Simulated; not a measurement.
# GaTiFe2, PBE: a self-consistent calculation at fixed positions

Program: an electronic-structure code (development build), plane waves with its own PAW datasets. The cell matches entry 1524873 of the Crystallography Open Database, at 0.986 times its volume per atom.

## Input

Lengths are in Å, energies in eV and positions fractional. Keys for the starting density, mixing and convergence are left out.

```yaml
crystal:
  lattice:
    - [0.0, 2.913596, 2.913596]
    - [2.913596, 0.0, 2.913596]
    - [2.913596, 2.913596, 0.0]
  atoms:
    - { symbol: Ga, position: [0.0, 0.0, 0.0] }
    - { symbol: Ti, position: [0.5, 0.5, 0.5] }
    - { symbol: Fe, position: [0.25, 0.25, 0.25] }
    - { symbol: Fe, position: [0.75, 0.75, 0.75] }
kpoints:
  mp_grid: { grid: [5, 5, 5], shift: [0.0, 0.0, 0.0] }
magnetization:
  spin_polarized: false
scf:
  occupations: { method: fermi_dirac }
  lower_state_search: "off"
hamiltonian:
  pseudopotentials: { kind: paw }
  xc: pbe
basis:
  ecutwfc: 420
```

## Result

- Free energy: -15245.1290 eV per cell, -3811.2823 eV per atom (its zero depends on the PAW datasets)
- Energy extrapolated to zero smearing: -15245.0526 eV per cell
- Valence electrons: 57
- k-points at the start of the run: 10
- Spin: not polarised

Electrons near each atom are the smooth valence density's integral over a sphere (radii in Å: Ga 1.40, Ti 1.40, Fe 1.40). The spheres may overlap, only waves up to 11 Å⁻¹ are summed, and the values aren't ionic charges.

| Atom | Electrons |
|---|---|
| Ga 1 | 12.65 |
| Ti 2 | 11.41 |
| Fe 3 | 16.13 |
| Fe 4 | 16.13 |

Long-wave Fourier components of the smooth valence density, as the integral over the cell of the density times exp(-iG·r), in electrons:

| h k l | d, Å | Re | Im |
|---|---|---|---|
| 0 1 0 | 3.364 | 1.69 | 0.00 |
| 1 0 0 | 3.364 | 1.69 | 0.00 |
| 1 1 1 | 3.364 | 1.69 | 0.00 |
| 0 0 1 | 3.364 | 1.69 | 0.00 |
| 0 1 1 | 2.914 | -6.47 | 0.00 |
| 1 0 1 | 2.914 | -6.47 | 0.00 |
| 1 1 0 | 2.914 | -6.47 | 0.00 |
| 1 1 2 | 2.060 | 29.2 | 0.00 |
| 1 2 1 | 2.060 | 29.2 | 0.00 |
| 1 -1 0 | 2.060 | 29.2 | 0.00 |
| 2 1 1 | 2.060 | 29.2 | 0.00 |
| 0 1 -1 | 2.060 | 29.2 | 0.00 |
| 1 0 -1 | 2.060 | 29.2 | 0.00 |
| 1 2 0 | 1.757 | 2.24 | 0.00 |

This state isn't known to be the ground state. Spin polarisation was switched off, and a magnetic state may lie much lower.
